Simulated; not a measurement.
# K2YRh3, PBE with spin-orbit coupling: a self-consistent calculation at fixed positions

Program: an electronic-structure code (development build), plane waves with its own PAW datasets. The cell is a known structure type with other elements put in, at an estimated volume. It was generated, and needn't be a real material.

## Input

Lengths are in Å, energies in eV and positions fractional. Keys for the starting density, mixing and convergence are left out.

```yaml
crystal:
  lattice:
    - [3.342405, 5.782754, 0.0]
    - [3.342405, -5.782754, 0.0]
    - [0.02529, 0.0, -3.813652]
  atoms:
    - { symbol: K, position: [0.332, 0.668, 0.0] }
    - { symbol: K, position: [0.668, 0.332, 0.0] }
    - { symbol: "Y", position: [0.0, 0.0, 0.0] }
    - { symbol: Rh, position: [0.5, 0.0, 0.5], spin: 1, spin_axis: [0.00663, 0.0, -0.99998] }
    - { symbol: Rh, position: [0.0, 0.5, 0.5], spin: 1, spin_axis: [0.00663, 0.0, -0.99998] }
    - { symbol: Rh, position: [0.5, 0.5, 0.5], spin: 1, spin_axis: [0.00663, 0.0, -0.99998] }
kpoints:
  mp_grid: { grid: [3, 3, 5], shift: [0.5, 0.5, 0.5] }
magnetization:
  noncollinear: true
  spin_orbit: true
scf:
  occupations: { method: fermi_dirac }
hamiltonian:
  pseudopotentials: { kind: paw_fr }
  xc: pbe
basis:
  ecutwfc: 420
```

## Result

- Free energy: -26130.9752 eV per cell, -4355.1625 eV per atom (its zero depends on the PAW datasets)
- Energy extrapolated to zero smearing: -26130.8272 eV per cell
- Valence electrons: 80
- k-points at the start of the run: 16
- Spin: spinor wavefunctions, with every site's spin moment under 0.01 μB

Electrons near each atom are the smooth valence density's integral over a sphere (radii in Å: K 1.40, Y 1.40, Rh 1.40). The spheres may overlap, only waves up to 11 Å⁻¹ are summed, and the values aren't ionic charges.

| Atom | Electrons |
|---|---|
| K 1 | 8.26 |
| K 2 | 8.26 |
| Y 3 | 8.55 |
| Rh 4 | 15.98 |
| Rh 5 | 15.98 |
| Rh 6 | 15.97 |

Long-wave Fourier components of the smooth valence density, as its integral over the cell times exp(-iG·r), in electrons:

| h k l | d, Å | Re | Im |
|---|---|---|---|
| 0 1 0 | 5.787 | -13.8 | 0.00 |
| 1 0 0 | 5.787 | -13.8 | 0.00 |
| 1 -1 0 | 5.783 | -14.1 | 0.00 |
| 0 0 1 | 3.814 | -19.5 | 0.00 |
| 1 1 0 | 3.342 | 5.05 | 0.00 |
| 2 -1 0 | 3.340 | 5.04 | 0.00 |
| 1 -2 0 | 3.340 | 5.04 | 0.00 |
| 0 1 1 | 3.193 | 11.4 | 0.00 |
| 1 0 1 | 3.193 | 11.4 | 0.00 |
| 1 -1 1 | 3.184 | 11.2 | 0.00 |
| 1 -1 -1 | 3.184 | 11.2 | 0.00 |
| 1 0 -1 | 3.176 | 11.4 | 0.00 |
| 0 1 -1 | 3.176 | 11.4 | 0.00 |
| 0 2 0 | 2.894 | 31.1 | 0.00 |

This state isn't known to be the ground state.
